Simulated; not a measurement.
# Rh4Be3Ni, a composed functional: a self-consistent calculation at fixed positions

Program: an electronic-structure code (development build), plane waves with its own PAW datasets. The cell is a crystal's, with a point defect. It was generated, and needn't be a real material.

## Input

Lengths are in Å, energies in eV and positions fractional. Keys for the starting density, mixing and convergence are left out.

```yaml
crystal:
  lattice:
    - [4.397708, -0.056867, -0.04876]
    - [-0.056867, 4.356137, 0.063066]
    - [-0.04876, 0.063066, 4.461657]
  atoms:
    - { symbol: Rh, position: [0.176342, 0.114544, 0.167518] }
    - { symbol: Rh, position: [0.342907, 0.829671, 0.640369] }
    - { symbol: Rh, position: [0.624784, 0.359988, 0.872022] }
    - { symbol: Rh, position: [0.891213, 0.625375, 0.322805] }
    - { symbol: Be, position: [0.847682, 0.846662, 0.834861] }
    - { symbol: Be, position: [0.662812, 0.164632, 0.374867] }
    - { symbol: Be, position: [0.342669, 0.676408, 0.169539] }
    - { symbol: Ni, position: [0.141784, 0.315637, 0.696369] }
kpoints:
  mp_grid: { grid: [4, 4, 4], shift: [0.5, 0.5, 0.0] }
magnetization:
  spin_polarized: false
scf:
  occupations: { method: fermi_dirac, width: 0.0195 }
  lower_state_search: "off"
hamiltonian:
  pseudopotentials: { kind: paw }
  xc: { exchange: { b88: 0.18, rpw86: 0.82 }, correlation: pbe }
basis:
  ecutwfc: 420
```

## Result

- Free energy: -31913.8854 eV per cell, -3989.2357 eV per atom (its zero depends on the PAW datasets)
- Energy extrapolated to zero smearing: -31913.8806 eV per cell
- Valence electrons: 92
- k-points at the start of the run: 32
- Spin: not polarised

Electrons near each atom are the smooth valence density's integral over a sphere (radii in Å: Rh 1.40, Be 1.31, Ni 1.38). The spheres may overlap, only waves up to 11 Å⁻¹ are summed, and the values aren't ionic charges.

| Atom | Electrons |
|---|---|
| Rh 1 | 16.86 |
| Rh 2 | 16.79 |
| Rh 3 | 16.74 |
| Rh 4 | 16.75 |
| Be 5 | 2.43 |
| Be 6 | 2.46 |
| Be 7 | 2.95 |
| Ni 8 | 18.57 |

Long-wave Fourier components of the smooth valence density, as its integral over the cell times exp(-iG·r), in electrons:

| h k l | d, Å | Re | Im |
|---|---|---|---|
| 0 0 1 | 4.460 | -3.32 | 10.2 |
| 1 0 0 | 4.396 | 8.74 | -16.5 |
| 0 1 0 | 4.354 | -7.02 | -11.1 |
| 1 0 -1 | 3.165 | -14.3 | 19.8 |
| 0 1 1 | 3.160 | 12.0 | -20.2 |
| 1 -1 0 | 3.134 | 3.10 | -12.5 |
| 1 0 1 | 3.098 | 3.25 | -6.69 |
| 0 1 -1 | 3.072 | -9.98 | -7.75 |
| 1 1 0 | 3.055 | -10.2 | -20.5 |
| 1 -1 -1 | 2.608 | 24.1 | 0.02 |
| 1 1 1 | 2.526 | 12.2 | 10.0 |
| 1 -1 1 | 2.522 | -7.12 | -15.9 |
| 1 1 -1 | 2.514 | 8.52 | -6.04 |
| 0 0 2 | 2.230 | -19.6 | -7.35 |

This state isn't known to be the ground state.
